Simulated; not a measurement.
# Pt4Sb8, r2SCAN: a self-consistent calculation at fixed positions

Program: an electronic-structure code (development build), plane waves with its own PAW datasets. The cell is a known structure type with other elements put in, at an estimated volume, with no exact symmetry. It was generated, and needn't be a real material.

## Input

Lengths are in Å, energies in eV and positions fractional. Keys for the starting density, mixing and convergence are left out.

```yaml
crystal:
  lattice:
    - [6.36006217, -0.06333344, -0.03305914]
    - [-0.06333344, 6.57497769, 0.10168951]
    - [-0.03305914, 0.10168951, 6.25415579]
  atoms:
    - { symbol: Pt, position: [0.009578, 0.05991, 0.999542] }
    - { symbol: Pt, position: [0.496691, 0.989437, 0.513352] }
    - { symbol: Pt, position: [0.500797, 0.480809, 0.015211] }
    - { symbol: Pt, position: [0.992532, 0.467307, 0.478371] }
    - { symbol: Sb, position: [0.361507, 0.328223, 0.389683] }
    - { symbol: Sb, position: [0.096547, 0.572095, 0.912282] }
    - { symbol: Sb, position: [0.889078, 0.115225, 0.654691] }
    - { symbol: Sb, position: [0.5931, 0.854355, 0.130026] }
    - { symbol: Sb, position: [0.58493, 0.630523, 0.613481] }
    - { symbol: Sb, position: [0.888821, 0.375973, 0.141678] }
    - { symbol: Sb, position: [0.110773, 0.865975, 0.404155] }
    - { symbol: Sb, position: [0.384753, 0.081033, 0.904609] }
kpoints:
  mp_grid: { grid: [3, 3, 3], shift: [0.0, 0.5, 0.0] }
magnetization:
  spin_polarized: false
scf:
  occupations: { method: fermi_dirac }
  lower_state_search: "off"
hamiltonian:
  pseudopotentials: { kind: paw }
  xc: r2scan
basis:
  ecutwfc: 500
```

## Result

- Free energy: -102139.6427 eV per cell, -8511.6369 eV per atom (its zero depends on the PAW datasets)
- Energy extrapolated to zero smearing: -102139.5972 eV per cell
- Valence electrons: 192
- k-points at the start of the run: 14
- Spin: not polarised

Electrons near each atom are the smooth valence density's integral over a sphere (radii in Å: Pt 1.40, Sb 1.40). The spheres may overlap, only waves up to 11 Å⁻¹ are summed, and the values aren't ionic charges.

| Atom | Electrons |
|---|---|
| Pt 1 | 17.45 |
| Pt 2 | 17.37 |
| Pt 3 | 17.15 |
| Pt 4 | 17.35 |
| Sb 5 | 13.30 |
| Sb 6 | 13.36 |
| Sb 7 | 13.47 |
| Sb 8 | 13.35 |
| Sb 9 | 13.21 |
| Sb 10 | 13.86 |
| Sb 11 | 13.19 |
| Sb 12 | 13.46 |

Long-wave Fourier components of the smooth valence density, as its integral over the cell times exp(-iG·r), in electrons:

| h k l | d, Å | Re | Im |
|---|---|---|---|
| 0 1 0 | 6.572 | 0.99 | -10.4 |
| 1 0 0 | 6.359 | 0.40 | -4.24 |
| 0 0 1 | 6.252 | 1.16 | -4.16 |
| 1 -1 0 | 4.615 | -3.72 | 9.66 |
| 0 1 1 | 4.603 | -3.70 | 1.56 |
| 1 1 0 | 4.526 | -8.56 | -16.0 |
| 1 0 -1 | 4.481 | 2.45 | 1.15 |
| 0 1 -1 | 4.460 | -2.53 | -12.5 |
| 1 0 1 | 4.436 | -0.45 | -0.74 |
| 1 -1 -1 | 3.766 | 20.1 | 1.04 |
| 1 1 1 | 3.692 | 16.1 | 2.20 |
| 1 -1 1 | 3.662 | 10.6 | 4.68 |
| 1 1 -1 | 3.641 | 16.5 | -8.92 |
| 0 2 0 | 3.286 | 45.3 | 2.60 |

This state isn't known to be the ground state.
